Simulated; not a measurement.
# Al9Lu5, PBE: a self-consistent calculation at fixed positions

Program: an electronic-structure code (development build), plane waves with its own PAW datasets. The cell is a known structure type with other elements put in, then strained and with its atoms displaced. It was generated, and needn't be a real material.

## Input

Lengths are in Å, energies in eV and positions fractional. Keys for the starting density, mixing and convergence are left out.

```yaml
crystal:
  lattice:
    - [5.628208, -0.001741, 0.020167]
    - [-2.815612, 5.013406, -0.010352]
    - [-2.773788, 1.671089, 11.6285]
  atoms:
    - { symbol: Al, position: [0.12503, 0.864151, 0.372961] }
    - { symbol: Al, position: [0.87476, 0.126005, 0.63144] }
    - { symbol: Al, position: [0.986293, 0.023236, 0.005217] }
    - { symbol: Al, position: [0.216111, 0.755114, 0.189383] }
    - { symbol: Al, position: [0.228159, 0.26559, 0.195772] }
    - { symbol: Al, position: [0.747069, 0.776494, 0.20394] }
    - { symbol: Al, position: [0.781405, 0.255084, 0.796739] }
    - { symbol: Al, position: [0.275544, 0.231569, 0.813001] }
    - { symbol: Al, position: [0.763647, 0.722145, 0.801415] }
    - { symbol: Lu, position: [0.302979, 0.668247, 0.954528] }
    - { symbol: Lu, position: [0.693389, 0.316976, 0.049252] }
    - { symbol: Lu, position: [0.491918, 0.498858, 0.501806] }
    - { symbol: Lu, position: [0.224292, 0.773253, 0.644471] }
    - { symbol: Lu, position: [0.773739, 0.224399, 0.344319] }
kpoints:
  mp_grid: { grid: [4, 4, 2], shift: [0.5, 0.0, 0.0] }
magnetization:
  spin_polarized: false
scf:
  occupations: { method: fermi_dirac }
  lower_state_search: "off"
hamiltonian:
  pseudopotentials: { kind: paw }
  xc: pbe
basis:
  ecutwfc: 420
```

## Result

- Free energy: -78503.3099 eV per cell, -5607.3793 eV per atom (its zero depends on the PAW datasets)
- Energy extrapolated to zero smearing: -78503.1751 eV per cell
- Valence electrons: 152
- k-points at the start of the run: 16
- Spin: not polarised

Electrons near each atom are the smooth valence density's integral over a sphere (radii in Å: Al 1.40, Lu 1.40). The spheres may overlap, only waves up to 11 Å⁻¹ are summed, and the values aren't ionic charges.

| Atom | Electrons |
|---|---|
| Al 1 | 2.05 |
| Al 2 | 2.03 |
| Al 3 | 2.06 |
| Al 4 | 2.05 |
| Al 5 | 2.06 |
| Al 6 | 2.07 |
| Al 7 | 2.07 |
| Al 8 | 2.02 |
| Al 9 | 2.01 |
| Lu 10 | 22.79 |
| Lu 11 | 22.81 |
| Lu 12 | 22.61 |
| Lu 13 | 22.73 |
| Lu 14 | 22.73 |

Long-wave Fourier components of the smooth valence density, as its integral over the cell times exp(-iG·r), in electrons:

| h k l | d, Å | Re | Im |
|---|---|---|---|
| 0 0 1 | 11.639 | -1.94 | -1.32 |
| 0 0 2 | 5.819 | 37.5 | -2.48 |
| 0 1 0 | 4.962 | -29.8 | -1.21 |
| 1 0 0 | 4.863 | -24.0 | -1.01 |
| 1 -1 -1 | 4.857 | -22.3 | -0.81 |
| 0 1 1 | 4.818 | -40.7 | -3.40 |
| 1 -1 0 | 4.733 | -43.4 | 2.05 |
| 1 0 -1 | 4.716 | -36.6 | 2.00 |
| 0 1 -1 | 4.347 | 38.2 | -0.93 |
| 1 0 1 | 4.288 | 43.2 | 1.58 |
| 1 -1 -2 | 4.267 | 33.0 | -0.05 |
| 0 1 2 | 4.072 | -18.3 | 1.83 |
| 1 -1 1 | 4.028 | -21.5 | 2.15 |
| 1 0 -2 | 4.003 | -16.0 | -4.83 |

This state isn't known to be the ground state.
